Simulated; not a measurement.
# Zr3N3B, PBE: a self-consistent calculation at fixed positions

Program: an electronic-structure code (development build), plane waves with its own PAW datasets. The cell is a known structure type with other elements put in, then strained and with its atoms displaced. It was generated, and needn't be a real material.

## Input

Lengths are in Å, energies in eV and positions fractional. Keys for the starting density, mixing and convergence are left out.

```yaml
crystal:
  lattice:
    - [3.076715, 0.000247, 0.002918]
    - [0.00025, 3.125305, -0.001839]
    - [0.007265, -0.004519, 7.680777]
  atoms:
    - { symbol: Zr, position: [0.023993, 0.963281, 0.992359] }
    - { symbol: Zr, position: [0.494232, 0.507416, 0.298071] }
    - { symbol: Zr, position: [0.519482, 0.510719, 0.734198] }
    - { symbol: "N", position: [0.520655, 0.492472, 0.991399] }
    - { symbol: "N", position: [0.898371, 0.98235, 0.331584] }
    - { symbol: "N", position: [0.031592, 0.029156, 0.680464] }
    - { symbol: B, position: [0.001109, 0.994819, 0.503242] }
kpoints:
  mp_grid: { grid: [6, 6, 3], shift: [0.0, 0.5, 0.0] }
magnetization:
  spin_polarized: false
scf:
  occupations: { method: fermi_dirac }
  lower_state_search: "off"
hamiltonian:
  pseudopotentials: { kind: paw }
  xc: pbe
basis:
  ecutwfc: 420
```

## Result

- Free energy: -13864.6616 eV per cell, -1980.6659 eV per atom (its zero depends on the PAW datasets)
- Energy extrapolated to zero smearing: -13864.6095 eV per cell
- Valence electrons: 54
- k-points at the start of the run: 54
- Spin: not polarised

Electrons near each atom are the smooth valence density's integral over a sphere (radii in Å: Zr 1.40, N 1.02, B 1.15). The spheres may overlap, only waves up to 11 Å⁻¹ are summed, and the values aren't ionic charges.

| Atom | Electrons |
|---|---|
| Zr 1 | 10.70 |
| Zr 2 | 10.75 |
| Zr 3 | 10.86 |
| N 4 | 5.21 |
| N 5 | 5.43 |
| N 6 | 5.34 |
| B 7 | 4.45 |

Long-wave Fourier components of the smooth valence density, as its integral over the cell times exp(-iG·r), in electrons:

| h k l | d, Å | Re | Im |
|---|---|---|---|
| 0 0 1 | 7.681 | 4.19 | 1.42 |
| 0 0 2 | 3.840 | -4.99 | 4.32 |
| 0 1 0 | 3.125 | -1.64 | 1.81 |
| 1 0 0 | 3.077 | -2.10 | 1.44 |
| 0 1 -1 | 2.896 | -0.45 | 1.12 |
| 0 1 1 | 2.894 | 0.91 | 1.02 |
| 1 0 1 | 2.858 | 2.10 | -0.56 |
| 1 0 -1 | 2.854 | -0.81 | -1.65 |
| 0 0 3 | 2.560 | 17.9 | -1.06 |
| 0 1 -2 | 2.425 | 8.18 | 1.93 |
| 0 1 2 | 2.423 | 6.48 | -0.66 |
| 1 0 2 | 2.403 | 5.87 | -3.01 |
| 1 0 -2 | 2.399 | 9.21 | 0.49 |
| 1 1 0 | 2.193 | 18.5 | 0.13 |

This state isn't known to be the ground state.
